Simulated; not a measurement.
# Ge2ErPd2, PBE +U: a self-consistent calculation at fixed positions

Program: an electronic-structure code (development build), plane waves with its own PAW datasets. The cell is a known structure type with other elements put in, at an estimated volume. It was generated, and needn't be a real material.

## Input

Lengths are in Å, energies in eV and positions fractional. Keys for the starting density, mixing and convergence are left out.

```yaml
crystal:
  lattice:
    - [0.0, 4.12684903, 0.0]
    - [4.12684903, 0.0, 0.0]
    - [2.06342451, 2.06342451, -4.99387271]
  atoms:
    - { symbol: Ge, position: [0.384, 0.384, 0.232], spin: 0.0 }
    - { symbol: Ge, position: [0.616, 0.616, 0.768], spin: 0.0 }
    - { symbol: Er, position: [0.0, 0.0, 0.0], spin: 3.0 }
    - { symbol: Pd, position: [0.75, 0.25, 0.5], spin: 1.0 }
    - { symbol: Pd, position: [0.25, 0.75, 0.5], spin: 1.0 }
kpoints:
  mp_grid: { grid: [5, 5, 4], shift: [0.0, 0.0, 0.0] }
magnetization:
  spin_polarized: true
scf:
  occupations: { method: fermi_dirac, width: 0.0669 }
hamiltonian:
  pseudopotentials: { kind: paw }
  xc: pbe
  hubbard:
    projectors: all-electron-ortho-atomic
    sites: [{ species: Er, l: f, u_eff: 4.63 }]
basis:
  ecutwfc: 420
```

## Result

- Free energy: -34625.7438 eV per cell, -6925.1488 eV per atom (its zero depends on the PAW datasets)
- Energy extrapolated to zero smearing: -34625.7194 eV per cell
- Valence electrons: 86
- k-points at the start of the run: 51 (the crystal's symmetry wasn't imposed)
- Spin: collinear
- Total spin moment of the cell: about 3.0 μB

Electrons near each atom are the smooth valence density's integral over a sphere (radii in Å: Ge 1.40, Er 1.40, Pd 1.40). The spheres may overlap, only waves up to 11 Å⁻¹ are summed, and the values aren't ionic charges. The spin moments are the program's own, from other spheres that don't overlap.

| Atom | Electrons | Spin moment, μB |
|---|---|---|
| Ge 1 | 13.43 | 0.00 |
| Ge 2 | 13.43 | 0.00 |
| Er 3 | 19.86 | 2.92 |
| Pd 4 | 17.63 | 0.01 |
| Pd 5 | 17.63 | 0.01 |

Eigenvalues of the Hubbard occupation matrices (spin up; spin down):

- Er 3 4f: 1.00 1.00 1.00 1.00 1.00 1.00 1.00; 0.01 0.01 0.10 1.00 1.00 1.00 1.00

Long-wave Fourier components of the smooth valence density, as its integral over the cell times exp(-iG·r), in electrons:

| h k l | d, Å | Re | Im |
|---|---|---|---|
| 0 0 1 | 4.994 | -9.41 | 0.00 |
| 0 1 0 | 3.814 | 0.16 | 0.00 |
| 1 0 0 | 3.814 | 0.16 | 0.00 |
| 0 1 1 | 3.814 | 0.15 | 0.00 |
| 1 0 1 | 3.814 | 0.16 | 0.00 |
| 1 1 1 | 2.918 | 10.3 | 0.00 |
| 1 -1 0 | 2.918 | 10.3 | 0.00 |
| 0 1 -1 | 2.591 | 23.1 | 0.00 |
| 1 0 -1 | 2.591 | 23.1 | 0.00 |
| 0 1 2 | 2.591 | 23.1 | 0.00 |
| 1 0 2 | 2.591 | 23.1 | 0.00 |
| 1 1 0 | 2.519 | 34.4 | 0.00 |
| 1 -1 1 | 2.519 | 34.4 | 0.00 |
| 1 -1 -1 | 2.519 | 34.4 | 0.00 |

This state isn't known to be the ground state. An open f shell has many self-consistent states, and a run often ends in a higher one.
